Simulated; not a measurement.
# F6Rb2Th, a composed functional: a self-consistent calculation at fixed positions

Program: an electronic-structure code (development build), plane waves with its own PAW datasets. The cell is a known structure type with other elements put in, at an estimated volume, with no exact symmetry. It was generated, and needn't be a real material.

## Input

Lengths are in Å, energies in eV and positions fractional. Keys for the starting density, mixing and convergence are left out.

```yaml
crystal:
  lattice:
    - [3.47751325, 6.05647843, -0.0170309]
    - [-3.56878909, 6.10917635, 0.11922849]
    - [-0.07618622, 0.03299064, 3.95292354]
  atoms:
    - { symbol: F, position: [0.223372, 0.783869, 0.504747] }
    - { symbol: F, position: [0.789369, 0.003572, 0.466163] }
    - { symbol: F, position: [0.991431, 0.235919, 0.523872] }
    - { symbol: Rb, position: [0.347792, 0.325242, 0.510958] }
    - { symbol: Rb, position: [0.652208, 0.662513, 0.519083] }
    - { symbol: F, position: [0.63359, 0.372344, 0.011142] }
    - { symbol: F, position: [0.372644, 0.004842, 0.979903] }
    - { symbol: F, position: [0.010525, 0.647067, 0.001439] }
    - { symbol: Th, position: [0.985584, 0.013342, 0.013761] }
kpoints:
  mp_grid: { grid: [3, 3, 5], shift: [0.5, 0.0, 0.5] }
magnetization:
  spin_polarized: false
scf:
  occupations: { method: fermi_dirac }
  lower_state_search: "off"
hamiltonian:
  pseudopotentials: { kind: paw }
  xc: { exchange: r2scan, correlation: pbe }
basis:
  ecutwfc: 500
```

## Result

- Free energy: -24672.3276 eV per cell, -2741.3697 eV per atom (its zero depends on the PAW datasets)
- Energy extrapolated to zero smearing: -24672.3276 eV per cell
- Valence electrons: 72
- k-points at the start of the run: 23
- Spin: not polarised

Electrons near each atom are the smooth valence density's integral over a sphere (radii in Å: F 0.96, Rb 1.40, Th 1.40). The spheres may overlap, only waves up to 11 Å⁻¹ are summed, and the values aren't ionic charges.

| Atom | Electrons |
|---|---|
| F 1 | 6.74 |
| F 2 | 6.78 |
| F 3 | 6.75 |
| Rb 4 | 7.48 |
| Rb 5 | 7.49 |
| F 6 | 6.72 |
| F 7 | 6.71 |
| F 8 | 6.71 |
| Th 9 | 8.22 |

Long-wave Fourier components of the smooth valence density, as its integral over the cell times exp(-iG·r), in electrons:

| h k l | d, Å | Re | Im |
|---|---|---|---|
| 0 1 0 | 6.133 | 8.08 | -0.88 |
| 1 1 0 | 6.082 | 9.86 | 0.00 |
| 1 0 0 | 6.056 | 7.09 | 0.66 |
| 0 0 1 | 3.950 | -5.19 | 0.64 |
| 1 2 0 | 3.536 | 1.59 | -3.52 |
| 1 -1 0 | 3.521 | 2.42 | -5.09 |
| 2 1 0 | 3.492 | 4.69 | 7.98 |
| 0 1 1 | 3.386 | 0.24 | -0.64 |
| 1 0 -1 | 3.347 | -2.31 | 0.74 |
| 1 1 1 | 3.338 | 1.72 | -0.42 |
| 1 1 -1 | 3.288 | -4.13 | 2.99 |
| 1 0 1 | 3.272 | 1.52 | -0.44 |
| 0 1 -1 | 3.260 | -0.52 | 1.18 |
| 0 2 0 | 3.066 | -1.76 | -0.08 |

This state isn't known to be the ground state.
